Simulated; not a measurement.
# NdPd2, r2SCAN: a self-consistent calculation at fixed positions

Program: an electronic-structure code (development build), plane waves with its own PAW datasets. The cell matches entry 1542014 of the Crystallography Open Database, at 1.050 times its volume per atom.

## Input

Lengths are in Å, energies in eV and positions fractional. Keys for the starting density, mixing and convergence are left out.

```yaml
crystal:
  lattice:
    - [-2.09568264, 2.09568264, 5.01967826]
    - [2.09568264, -2.09568264, 5.01967826]
    - [2.09568264, 2.09568264, -5.01967826]
  atoms:
    - { symbol: Nd, position: [0.0, 0.0, 0.0], spin: 3.0 }
    - { symbol: Pd, position: [0.75, 0.25, 0.5], spin: 1.0 }
    - { symbol: Pd, position: [0.25, 0.75, 0.5], spin: 1.0 }
kpoints:
  mp_grid: { grid: [5, 5, 6], shift: [0.5, 0.5, 0.5] }
magnetization:
  spin_polarized: true
scf:
  occupations: { method: fermi_dirac }
hamiltonian:
  pseudopotentials: { kind: paw }
  xc: r2scan
basis:
  ecutwfc: 500
```

## Result

- Free energy: -21317.5107 eV per cell, -7105.8369 eV per atom (its zero depends on the PAW datasets)
- Energy extrapolated to zero smearing: -21317.4482 eV per cell
- Valence electrons: 50
- k-points at the start of the run: 45
- Spin: collinear
- Total spin moment of the cell: about 3.6 μB

Electrons near each atom are the smooth valence density's integral over a sphere (radii in Å: Nd 1.40, Pd 1.40). The spheres may overlap, only waves up to 11 Å⁻¹ are summed, and the values aren't ionic charges. The spin moments are the program's own, from other spheres that don't overlap.

| Atom | Electrons | Spin moment, μB |
|---|---|---|
| Nd 1 | 11.42 | 3.51 |
| Pd 2 | 17.11 | -0.04 |
| Pd 3 | 17.11 | -0.04 |

Long-wave Fourier components of the smooth valence density, as its integral over the cell times exp(-iG·r), in electrons:

| h k l | d, Å | Re | Im |
|---|---|---|---|
| 1 1 -1 | 5.020 | -20.7 | 0.00 |
| 0 1 0 | 3.868 | 8.49 | 0.00 |
| 0 1 -1 | 3.868 | 8.49 | 0.00 |
| 1 0 0 | 3.868 | 8.49 | 0.00 |
| 1 0 -1 | 3.868 | 8.49 | 0.00 |
| 0 0 1 | 2.964 | -16.5 | 0.00 |
| 1 -1 0 | 2.964 | -16.5 | 0.00 |
| 1 2 -2 | 2.615 | 5.51 | 0.00 |
| 1 2 -1 | 2.615 | 5.51 | 0.00 |
| 2 1 -2 | 2.615 | 5.51 | 0.00 |
| 2 1 -1 | 2.615 | 5.51 | 0.00 |
| 2 0 -1 | 2.552 | 25.5 | 0.00 |
| 0 2 -1 | 2.552 | 25.5 | 0.00 |
| 1 1 0 | 2.552 | 25.5 | 0.00 |

This state isn't known to be the ground state. An open f shell has many self-consistent states, and a run often ends in a higher one.
